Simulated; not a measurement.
# I4GaK, r2SCAN: a self-consistent calculation at fixed positions

Program: an electronic-structure code (development build), plane waves with its own PAW datasets. The cell is a known structure type with other elements put in, at an estimated volume. It was generated, and needn't be a real material.

## Input

Lengths are in Å, energies in eV and positions fractional. Keys for the starting density, mixing and convergence are left out.

```yaml
crystal:
  lattice:
    - [0.0, 6.340498, 0.0]
    - [6.340498, 0.0, 0.0]
    - [3.170249, 3.170249, -5.953084]
  atoms:
    - { symbol: I, position: [0.63705, 0.62495, 0.24778] }
    - { symbol: I, position: [0.37505, 0.88483, 0.75222] }
    - { symbol: I, position: [0.11517, 0.12727, 0.24778] }
    - { symbol: I, position: [0.87273, 0.36295, 0.75222] }
    - { symbol: Ga, position: [0.75, 0.25, 0.5] }
    - { symbol: K, position: [0.5, 0.5, 0.0] }
kpoints:
  mp_grid: { grid: [3, 3, 3], shift: [0.0, 0.0, 0.5] }
magnetization:
  spin_polarized: false
scf:
  occupations: { method: fermi_dirac }
  lower_state_search: "off"
hamiltonian:
  pseudopotentials: { kind: paw }
  xc: r2scan
basis:
  ecutwfc: 500
```

## Result

- Free energy: -35447.3964 eV per cell, -5907.8994 eV per atom (its zero depends on the PAW datasets)
- Energy extrapolated to zero smearing: -35447.3964 eV per cell
- Valence electrons: 90
- k-points at the start of the run: 6
- Spin: not polarised

Electrons near each atom are the smooth valence density's integral over a sphere (radii in Å: I 1.40, Ga 1.40, K 1.40). The spheres may overlap, only waves up to 11 Å⁻¹ are summed, and the values aren't ionic charges.

| Atom | Electrons |
|---|---|
| I 1 | 15.15 |
| I 2 | 15.15 |
| I 3 | 15.15 |
| I 4 | 15.15 |
| Ga 5 | 11.81 |
| K 6 | 8.24 |

Long-wave Fourier components of the smooth valence density, as its integral over the cell times exp(-iG·r), in electrons:

| h k l | d, Å | Re | Im |
|---|---|---|---|
| 0 0 1 | 5.953 | -3.27 | 0.00 |
| 0 1 0 | 5.596 | -6.01 | -12.8 |
| 0 1 1 | 5.596 | -6.01 | 12.8 |
| 1 0 0 | 5.596 | -6.01 | 12.8 |
| 1 0 1 | 5.596 | -6.01 | -12.8 |
| 1 1 1 | 4.483 | -3.84 | 0.00 |
| 1 -1 0 | 4.483 | -3.84 | 0.00 |
| 1 1 0 | 3.581 | 15.6 | -46.3 |
| 1 1 2 | 3.581 | 15.6 | 46.3 |
| 1 -1 1 | 3.581 | 15.6 | -46.3 |
| 1 -1 -1 | 3.581 | 15.6 | 46.3 |
| 0 1 2 | 3.364 | -6.49 | -8.09 |
| 0 1 -1 | 3.364 | -6.49 | 8.09 |
| 1 0 2 | 3.364 | -6.49 | 8.09 |

This state isn't known to be the ground state.
